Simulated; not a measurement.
# Fe2Ti2O6, a composed functional: a self-consistent calculation at fixed positions

Program: an electronic-structure code (development build), plane waves with its own PAW datasets. The cell matches entry 9000907 of the Crystallography Open Database, at 1.044 times its volume per atom.

## Input

Lengths are in Å, energies in eV and positions fractional. Keys for the starting density, mixing and convergence are left out.

```yaml
crystal:
  lattice:
    - [2.59078326, 1.49578679, 4.77739824]
    - [-2.59078326, 1.49578679, 4.77739824]
    - [0.0, -2.99158372, 4.77739824]
  atoms:
    - { symbol: Fe, position: [0.35605, 0.35605, 0.35605] }
    - { symbol: Fe, position: [0.64395, 0.64395, 0.64395] }
    - { symbol: Ti, position: [0.14676, 0.14676, 0.14676] }
    - { symbol: Ti, position: [0.85324, 0.85324, 0.85324] }
    - { symbol: O, position: [0.56275, 0.95115, 0.22047] }
    - { symbol: O, position: [0.22047, 0.56275, 0.95115] }
    - { symbol: O, position: [0.95115, 0.22047, 0.56275] }
    - { symbol: O, position: [0.43725, 0.04885, 0.77953] }
    - { symbol: O, position: [0.77953, 0.43725, 0.04885] }
    - { symbol: O, position: [0.04885, 0.77953, 0.43725] }
kpoints:
  mp_grid: { grid: [4, 4, 4], shift: [0.0, 0.0, 0.0] }
magnetization:
  spin_polarized: false
scf:
  occupations: { method: tetrahedron }
  lower_state_search: "off"
hamiltonian:
  pseudopotentials: { kind: paw }
  xc: { exchange: { rpbe: 0.4, rpw86: 0.6 }, correlation: pbe }
basis:
  ecutwfc: 420
```

## Result

- Free energy: -17456.9563 eV per cell, -1745.6956 eV per atom (its zero depends on the PAW datasets)
- Valence electrons: 92
- k-points at the start of the run: 14
- Spin: not polarised

Electrons near each atom are the smooth valence density's integral over a sphere (radii in Å: Fe 1.40, Ti 1.40, O 0.95). The spheres may overlap, only waves up to 11 Å⁻¹ are summed, and the values aren't ionic charges.

| Atom | Electrons |
|---|---|
| Fe 1 | 15.36 |
| Fe 2 | 15.36 |
| Ti 3 | 11.75 |
| Ti 4 | 11.75 |
| O 5 | 5.69 |
| O 6 | 5.69 |
| O 7 | 5.69 |
| O 8 | 5.69 |
| O 9 | 5.69 |
| O 10 | 5.69 |

Long-wave Fourier components of the smooth valence density, as its integral over the cell times exp(-iG·r), in electrons:

| h k l | d, Å | Re | Im |
|---|---|---|---|
| 1 1 1 | 4.777 | 4.24 | 0.00 |
| 0 1 0 | 4.282 | -3.32 | 0.00 |
| 1 0 0 | 4.282 | -3.32 | 0.00 |
| 0 0 1 | 4.282 | -3.32 | 0.00 |
| 0 1 1 | 3.803 | -13.6 | 0.00 |
| 1 0 1 | 3.803 | -13.6 | 0.00 |
| 1 1 0 | 3.803 | -13.6 | 0.00 |
| 1 1 2 | 2.800 | -28.6 | 0.00 |
| 1 2 1 | 2.800 | -28.6 | 0.00 |
| 2 1 1 | 2.800 | -28.6 | 0.00 |
| 1 -1 0 | 2.591 | 22.0 | 0.00 |
| 0 1 -1 | 2.591 | 22.0 | 0.00 |
| 1 0 -1 | 2.591 | 22.0 | 0.00 |
| 1 2 2 | 2.416 | 1.38 | 0.00 |

This state isn't known to be the ground state.
